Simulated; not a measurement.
# Ir2Sn2, r2SCAN: a self-consistent calculation at fixed positions

Program: an electronic-structure code (development build), plane waves with its own PAW datasets. The cell is strained, with displaced atoms. It was generated, and needn't be a real material.

## Input

Lengths are in Å, energies in eV and positions fractional. Keys for the starting density, mixing and convergence are left out.

```yaml
crystal:
  lattice:
    - [2.018292, 3.440915, 0.05124]
    - [-1.837851, 3.336738, 0.075856]
    - [-0.034821, 0.1038, 5.424641]
  atoms:
    - { symbol: Ir, position: [0.988492, 0.986069, 0.991758] }
    - { symbol: Ir, position: [0.064587, 0.976348, 0.523822] }
    - { symbol: Sn, position: [0.287365, 0.318396, 0.270883] }
    - { symbol: Sn, position: [0.691121, 0.667824, 0.750647] }
kpoints:
  mp_grid: { grid: [5, 6, 4], shift: [0.0, 0.5, 0.0] }
magnetization:
  spin_polarized: false
scf:
  occupations: { method: fermi_dirac, width: 0.0231 }
  lower_state_search: "off"
hamiltonian:
  pseudopotentials: { kind: paw }
  xc: r2scan
basis:
  ecutwfc: 500
```

## Result

- Free energy: -35974.0604 eV per cell, -8993.5151 eV per atom (its zero depends on the PAW datasets)
- Energy extrapolated to zero smearing: -35974.0583 eV per cell
- Valence electrons: 62
- k-points at the start of the run: 60
- Spin: not polarised

Electrons near each atom are the smooth valence density's integral over a sphere (radii in Å: Ir 1.40, Sn 1.40). The spheres may overlap, only waves up to 11 Å⁻¹ are summed, and the values aren't ionic charges.

| Atom | Electrons |
|---|---|
| Ir 1 | 16.38 |
| Ir 2 | 16.60 |
| Sn 3 | 12.70 |
| Sn 4 | 12.77 |

Long-wave Fourier components of the smooth valence density, as the integral over the cell of the density times exp(-iG·r), in electrons:

| h k l | d, Å | Re | Im |
|---|---|---|---|
| 0 0 1 | 5.421 | -1.31 | 2.98 |
| 1 0 0 | 3.428 | 16.2 | -4.02 |
| 1 1 0 | 3.383 | 9.08 | -2.53 |
| 0 1 0 | 3.272 | 13.6 | 2.23 |
| 1 1 1 | 2.921 | 12.4 | 6.51 |
| 1 0 1 | 2.906 | -13.4 | 6.40 |
| 1 0 -1 | 2.889 | 15.5 | 4.78 |
| 0 1 1 | 2.840 | -13.4 | 1.66 |
| 1 1 -1 | 2.822 | -9.87 | 0.32 |
| 0 1 -1 | 2.764 | 14.1 | -0.85 |
| 0 0 2 | 2.711 | 2.95 | 0.28 |
| 1 1 2 | 2.156 | 18.9 | -1.97 |
| 1 0 2 | 2.133 | 15.9 | -3.30 |
| 0 1 2 | 2.120 | 18.8 | -0.33 |

This state isn't known to be the ground state.
